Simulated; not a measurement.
# ICu, PBE: a self-consistent calculation at fixed positions

Program: an electronic-structure code (development build), plane waves with its own PAW datasets. The cell is a known structure type with other elements put in, at an estimated volume. It was generated, and needn't be a real material.

## Input

Lengths are in Å, energies in eV and positions fractional. Keys for the starting density, mixing and convergence are left out.

```yaml
crystal:
  lattice:
    - [3.747998, 0.0, 0.0]
    - [0.0, 3.747998, 0.0]
    - [0.0, 0.0, 3.747998]
  atoms:
    - { symbol: I, position: [0.0, 0.0, 0.0] }
    - { symbol: Cu, position: [0.5, 0.5, 0.5] }
kpoints:
  mp_grid: { grid: [5, 5, 5], shift: [0.0, 0.0, 0.0] }
magnetization:
  spin_polarized: false
scf:
  occupations: { method: fermi_dirac }
  lower_state_search: "off"
hamiltonian:
  pseudopotentials: { kind: paw }
  xc: pbe
basis:
  ecutwfc: 420
```

## Result

- Free energy: -14136.8976 eV per cell, -7068.4488 eV per atom (its zero depends on the PAW datasets)
- Energy extrapolated to zero smearing: -14136.8845 eV per cell
- Valence electrons: 36
- k-points at the start of the run: 10
- Spin: not polarised

Electrons near each atom are the smooth valence density's integral over a sphere (radii in Å: I 1.40, Cu 1.40). The spheres may overlap, only waves up to 11 Å⁻¹ are summed, and the values aren't ionic charges.

| Atom | Electrons |
|---|---|
| I 1 | 15.04 |
| Cu 2 | 17.93 |

Long-wave Fourier components of the smooth valence density, as its integral over the cell times exp(-iG·r), in electrons:

| h k l | d, Å | Re | Im |
|---|---|---|---|
| 0 0 1 | 3.748 | -3.86 | 0.00 |
| 0 1 0 | 3.748 | -3.86 | 0.00 |
| 1 0 0 | 3.748 | -3.86 | 0.00 |
| 0 1 1 | 2.650 | 22.7 | 0.00 |
| 0 1 -1 | 2.650 | 22.7 | 0.00 |
| 1 0 1 | 2.650 | 22.7 | 0.00 |
| 1 0 -1 | 2.650 | 22.7 | 0.00 |
| 1 1 0 | 2.650 | 22.7 | 0.00 |
| 1 -1 0 | 2.650 | 22.7 | 0.00 |
| 1 1 1 | 2.164 | -5.03 | 0.00 |
| 1 1 -1 | 2.164 | -5.03 | 0.00 |
| 1 -1 1 | 2.164 | -5.03 | 0.00 |
| 1 -1 -1 | 2.164 | -5.03 | 0.00 |
| 0 0 2 | 1.874 | 16.8 | 0.00 |

This state isn't known to be the ground state.
